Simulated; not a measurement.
# La2Se4V2O2, HSE06: a self-consistent calculation at fixed positions

Program: an electronic-structure code (development build), plane waves with its own PAW datasets. The cell is a crystal's, with a point defect. It was generated, and needn't be a real material.

## Input

Lengths are in Å, energies in eV and positions fractional. Keys for the starting density, mixing and convergence are left out.

```yaml
crystal:
  lattice:
    - [0.008027, 3.871551, -0.007786]
    - [5.819315, -1.923678, -0.015569]
    - [0.05611, 0.016963, -8.360915]
  atoms:
    - { symbol: La, position: [0.202591, 0.453034, 0.802224] }
    - { symbol: La, position: [0.756179, 0.543669, 0.186686] }
    - { symbol: Se, position: [0.978448, 0.902363, 0.799371] }
    - { symbol: Se, position: [0.078099, 0.11045, 0.18925] }
    - { symbol: V, position: [0.637888, 0.280559, 0.522524] }
    - { symbol: Se, position: [0.371988, 0.745062, 0.461204] }
    - { symbol: Se, position: [0.488681, 0.979139, 0.005776] }
    - { symbol: V, position: [0.019147, 0.011898, 0.499231] }
    - { symbol: O, position: [0.645405, 0.316288, 0.941506] }
    - { symbol: O, position: [0.339201, 0.659016, 0.054051] }
kpoints:
  mp_grid: { grid: [3, 2, 2], shift: [0, 0, 0] }
magnetization:
  spin_polarized: false
scf:
  occupations: { method: cold, width: 0.0249 }
hamiltonian:
  pseudopotentials: { kind: paw }
  xc: hse06
basis:
  ecutwfc: 420
```

## Result

The hybrid ran on the mesh above. Its free energy and density were then corrected to a 5×3×2 mesh, by adding the change that a PBE run showed between the two meshes.

- Free energy: -41350.7395 eV per cell, -4135.0739 eV per atom (its zero depends on the PAW datasets)
- Valence electrons: 124
- k-points at the start of the run: 8
- Spin: not polarised

Electrons near each atom are the smooth valence density's integral over a sphere (radii in Å: La 1.40, Se 1.40, V 1.40, O 0.95). The spheres may overlap, only waves up to 11 Å⁻¹ are summed, and the values aren't ionic charges.

| Atom | Electrons |
|---|---|
| La 1 | 8.24 |
| La 2 | 8.28 |
| Se 3 | 15.13 |
| Se 4 | 15.13 |
| V 5 | 12.01 |
| Se 6 | 15.15 |
| Se 7 | 15.34 |
| V 8 | 12.27 |
| O 9 | 5.75 |
| O 10 | 5.82 |

Long-wave Fourier components of the smooth valence density, as its integral over the cell times exp(-iG·r), in electrons:

| h k l | d, Å | Re | Im |
|---|---|---|---|
| 0 0 1 | 8.361 | 3.92 | -1.78 |
| 0 1 0 | 5.823 | 24.7 | 2.51 |
| 0 1 1 | 4.801 | -1.09 | -0.96 |
| 0 1 -1 | 4.756 | 6.25 | -1.57 |
| 0 0 2 | 4.180 | 22.7 | 0.64 |
| 1 0 0 | 3.678 | 1.71 | -7.83 |
| 1 -1 0 | 3.669 | 2.49 | -1.12 |
| 0 1 2 | 3.412 | -2.21 | 2.27 |
| 0 1 -2 | 3.380 | 17.1 | 2.88 |
| 1 0 1 | 3.376 | -7.55 | 4.36 |
| 1 -1 1 | 3.361 | 1.35 | -1.41 |
| 1 -1 -1 | 3.359 | -7.58 | -0.71 |
| 1 0 -1 | 3.358 | -0.38 | -3.62 |
| 0 2 0 | 2.912 | 6.86 | 2.66 |

This state isn't known to be the ground state.
